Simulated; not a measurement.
# Ti2Te2Co2, PBE +U with spin-orbit coupling: a self-consistent calculation at fixed positions

Program: an electronic-structure code (development build), plane waves with its own PAW datasets. The cell is a known structure type with other elements put in, at an estimated volume. It was generated, and needn't be a real material.

## Input

Lengths are in Å, energies in eV and positions fractional. Keys for the starting density, mixing and convergence are left out.

```yaml
crystal:
  lattice:
    - [5.204377, 0.0, 0.0]
    - [0.0, 5.014593, 0.0]
    - [0.0, 0.0, 8.777722]
  atoms:
    - { symbol: Ti, position: [0.0, 0.0, 0.5498], spin: 1, spin_axis: [1.0, 0.0, 0.0] }
    - { symbol: Ti, position: [0.5, 0.5, 0.4502], spin: 1, spin_axis: [1.0, 0.0, 0.0] }
    - { symbol: Te, position: [0.0, 0.0, 0.0127] }
    - { symbol: Te, position: [0.5, 0.5, 0.9873] }
    - { symbol: Co, position: [0.0, 0.5, 0.2725], spin: 3, spin_axis: [1.0, 0.0, 0.0] }
    - { symbol: Co, position: [0.5, 0.0, 0.7275], spin: 3, spin_axis: [1.0, 0.0, 0.0] }
kpoints:
  mp_grid: { grid: [4, 4, 2], shift: [0.0, 0.0, 0.5] }
magnetization:
  noncollinear: true
  spin_orbit: true
scf:
  occupations: { method: fermi_dirac }
hamiltonian:
  pseudopotentials: { kind: paw_fr }
  xc: pbe
  hubbard:
    projectors: all-electron-ortho-atomic
    sites: [{ species: Co, l: d, u_eff: 1.56 }]
basis:
  ecutwfc: 420
```

## Result

- Free energy: -29207.2437 eV per cell, -4867.8739 eV per atom (its zero depends on the PAW datasets)
- Energy extrapolated to zero smearing: -29207.1108 eV per cell
- Valence electrons: 90
- k-points at the start of the run: 9
- Spin: spinor wavefunctions
- Total spin moment of the cell: about (-0.3, 0.0, 0.0) μB

Electrons near each atom are the smooth valence density's integral over a sphere (radii in Å: Ti 1.40, Te 1.40, Co 1.39). The spheres may overlap, only waves up to 11 Å⁻¹ are summed, and the values aren't ionic charges. The spin moments are the program's own, under a smooth weight round each atom that overlaps its neighbours', so an atom can show some of a neighbour's spin and they needn't add up to the total.

| Atom | Electrons | Spin moment (x, y, z), μB |
|---|---|---|
| Ti 1 | 10.31 | -1.53, 0.00, 0.00 |
| Ti 2 | 10.31 | -1.53, 0.00, 0.00 |
| Te 3 | 13.82 | 0.04, 0.00, 0.00 |
| Te 4 | 13.82 | 0.04, 0.00, 0.00 |
| Co 5 | 15.83 | 1.98, 0.00, 0.00 |
| Co 6 | 15.83 | 1.98, 0.00, 0.00 |

Eigenvalues of the Hubbard occupation matrices (spin and orbital together):

- Co 5 3d: 0.04 0.04 0.87 0.90 0.91 0.97 0.97 0.98 0.99 0.99
- Co 6 3d: 0.04 0.04 0.87 0.90 0.91 0.97 0.97 0.98 0.99 0.99

Long-wave Fourier components of the smooth valence density, as its integral over the cell times exp(-iG·r), in electrons:

| h k l | d, Å | Re | Im |
|---|---|---|---|
| 0 0 1 | 8.778 | 3.91 | 0.00 |
| 1 0 1 | 4.477 | 0.00 | -25.2 |
| 1 0 -1 | 4.477 | 0.00 | 25.2 |
| 0 0 2 | 4.389 | 10.9 | 0.00 |
| 0 1 1 | 4.354 | 0.00 | 32.2 |
| 0 1 -1 | 4.354 | 0.00 | -32.2 |
| 1 1 0 | 3.611 | 10.7 | 0.00 |
| 1 -1 0 | 3.611 | 10.7 | 0.00 |
| 1 0 2 | 3.355 | 0.00 | -4.71 |
| 1 0 -2 | 3.355 | 0.00 | 4.71 |
| 1 1 1 | 3.340 | 9.36 | 0.00 |
| 1 1 -1 | 3.340 | 9.36 | 0.00 |
| 1 -1 1 | 3.340 | 9.36 | 0.00 |
| 1 -1 -1 | 3.340 | 9.36 | 0.00 |

This state isn't known to be the ground state.
